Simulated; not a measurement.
# YPrRb2S4, r2SCAN: a self-consistent calculation at fixed positions

Program: an electronic-structure code (development build), plane waves with its own PAW datasets. The cell is a crystal's, with a point defect. It was generated, and needn't be a real material.

## Input

Lengths are in Å, energies in eV and positions fractional. Keys for the starting density, mixing and convergence are left out.

```yaml
crystal:
  lattice:
    - [6.066596, 3.511892, 0.007883]
    - [-2.020136, 3.50832, -0.000956]
    - [2.030514, 1.173355, 7.623886]
  atoms:
    - { symbol: "Y", position: [0.005695, 0.47055, 0.506151] }
    - { symbol: Pr, position: [0.492685, 0.986553, 0.519885] }
    - { symbol: Rb, position: [0.991947, 0.041728, 0.021271] }
    - { symbol: Rb, position: [0.497294, 0.462045, 0.992093] }
    - { symbol: S, position: [0.245014, 0.492458, 0.696638] }
    - { symbol: S, position: [0.765403, 0.968071, 0.688136] }
    - { symbol: S, position: [0.243601, 0.92969, 0.303731] }
    - { symbol: S, position: [0.729301, 0.50274, 0.313313] }
kpoints:
  mp_grid: { grid: [3, 5, 3], shift: [0.5, 0.0, 0.5] }
magnetization:
  spin_polarized: false
scf:
  occupations: { method: gaussian, width: 0.0744 }
  lower_state_search: standard
hamiltonian:
  pseudopotentials: { kind: paw }
  xc: r2scan
basis:
  ecutwfc: 500
```

## Result

- Free energy: -21002.6890 eV per cell, -2625.3361 eV per atom (its zero depends on the PAW datasets)
- Energy extrapolated to zero smearing: -21002.6733 eV per cell
- Valence electrons: 66
- k-points at the start of the run: 23
- Spin: not polarised

Electrons near each atom are the smooth valence density's integral over a sphere (radii in Å: Y 1.40, Pr 1.40, Rb 1.40, S 1.32). The spheres may overlap, only waves up to 11 Å⁻¹ are summed, and the values aren't ionic charges.

| Atom | Electrons |
|---|---|
| Y 1 | 8.82 |
| Pr 2 | 10.45 |
| Rb 3 | 7.49 |
| Rb 4 | 7.49 |
| S 5 | 5.49 |
| S 6 | 5.46 |
| S 7 | 5.41 |
| S 8 | 5.41 |

Long-wave Fourier components of the smooth valence density, as its integral over the cell times exp(-iG·r), in electrons:

| h k l | d, Å | Re | Im |
|---|---|---|---|
| 0 0 1 | 7.621 | -12.9 | 1.06 |
| 1 0 0 | 6.698 | -1.34 | -0.61 |
| 1 0 1 | 5.982 | 1.35 | -0.70 |
| 1 0 -1 | 4.425 | 0.86 | 1.40 |
| 0 1 0 | 4.048 | 0.55 | -0.99 |
| 1 0 2 | 3.834 | -1.00 | -0.99 |
| 0 0 2 | 3.811 | 12.9 | -3.17 |
| 0 1 -1 | 3.576 | -1.51 | -2.55 |
| 0 1 1 | 3.575 | 0.20 | -2.84 |
| 1 1 0 | 3.468 | -1.62 | -1.15 |
| 2 0 1 | 3.466 | 0.54 | 1.33 |
| 1 -1 0 | 3.461 | -2.81 | 2.16 |
| 1 1 1 | 3.355 | 9.23 | -1.91 |
| 1 -1 1 | 3.350 | 9.63 | -0.85 |

This state isn't known to be the ground state.
